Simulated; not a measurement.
# SrI2, r2SCAN: a self-consistent calculation at fixed positions

Program: an electronic-structure code (development build), plane waves with its own PAW datasets. The cell is a known structure type with other elements put in, then strained and with its atoms displaced. It was generated, and needn't be a real material.

## Input

Lengths are in Å, energies in eV and positions fractional. Keys for the starting density, mixing and convergence are left out.

```yaml
crystal:
  lattice:
    - [4.458837, -0.050241, -0.039963]
    - [-2.272928, 3.836636, 0.032875]
    - [-0.06602, 0.024595, 7.212023]
  atoms:
    - { symbol: Sr, position: [0.994294, 0.981808, 0.003965] }
    - { symbol: I, position: [0.327395, 0.637993, 0.738075] }
    - { symbol: I, position: [0.576351, 0.250805, 0.221209] }
kpoints:
  mp_grid: { grid: [5, 5, 3], shift: [0.5, 0.5, 0.5] }
magnetization:
  spin_polarized: false
scf:
  occupations: { method: fermi_dirac }
  lower_state_search: "off"
hamiltonian:
  pseudopotentials: { kind: paw }
  xc: r2scan
basis:
  ecutwfc: 500
```

## Result

- Free energy: -18616.0795 eV per cell, -6205.3598 eV per atom (its zero depends on the PAW datasets)
- Energy extrapolated to zero smearing: -18616.0795 eV per cell
- Valence electrons: 44
- k-points at the start of the run: 38
- Spin: not polarised

Electrons near each atom are the smooth valence density's integral over a sphere (radii in Å: Sr 1.40, I 1.40). The spheres may overlap, only waves up to 11 Å⁻¹ are summed, and the values aren't ionic charges.

| Atom | Electrons |
|---|---|
| Sr 1 | 8.15 |
| I 2 | 15.18 |
| I 3 | 15.27 |

Long-wave Fourier components of the smooth valence density, as its integral over the cell times exp(-iG·r), in electrons:

| h k l | d, Å | Re | Im |
|---|---|---|---|
| 0 0 1 | 7.211 | 9.93 | 0.06 |
| 1 -1 0 | 3.886 | -4.22 | 0.00 |
| 0 1 0 | 3.811 | -2.08 | -2.23 |
| 1 0 0 | 3.810 | -10.6 | -4.92 |
| 0 0 2 | 3.606 | -16.8 | -6.16 |
| 1 -1 -1 | 3.449 | 25.2 | -3.79 |
| 1 -1 1 | 3.394 | -15.6 | -2.23 |
| 1 0 -1 | 3.386 | -11.1 | -2.59 |
| 0 1 1 | 3.378 | -13.7 | -9.34 |
| 0 1 -1 | 3.360 | 25.1 | 5.21 |
| 1 0 1 | 3.352 | 18.5 | 6.20 |
| 1 -1 -2 | 2.668 | 13.0 | -2.86 |
| 1 0 -2 | 2.635 | 15.1 | 0.84 |
| 0 1 2 | 2.627 | 7.40 | 2.68 |

This state isn't known to be the ground state.
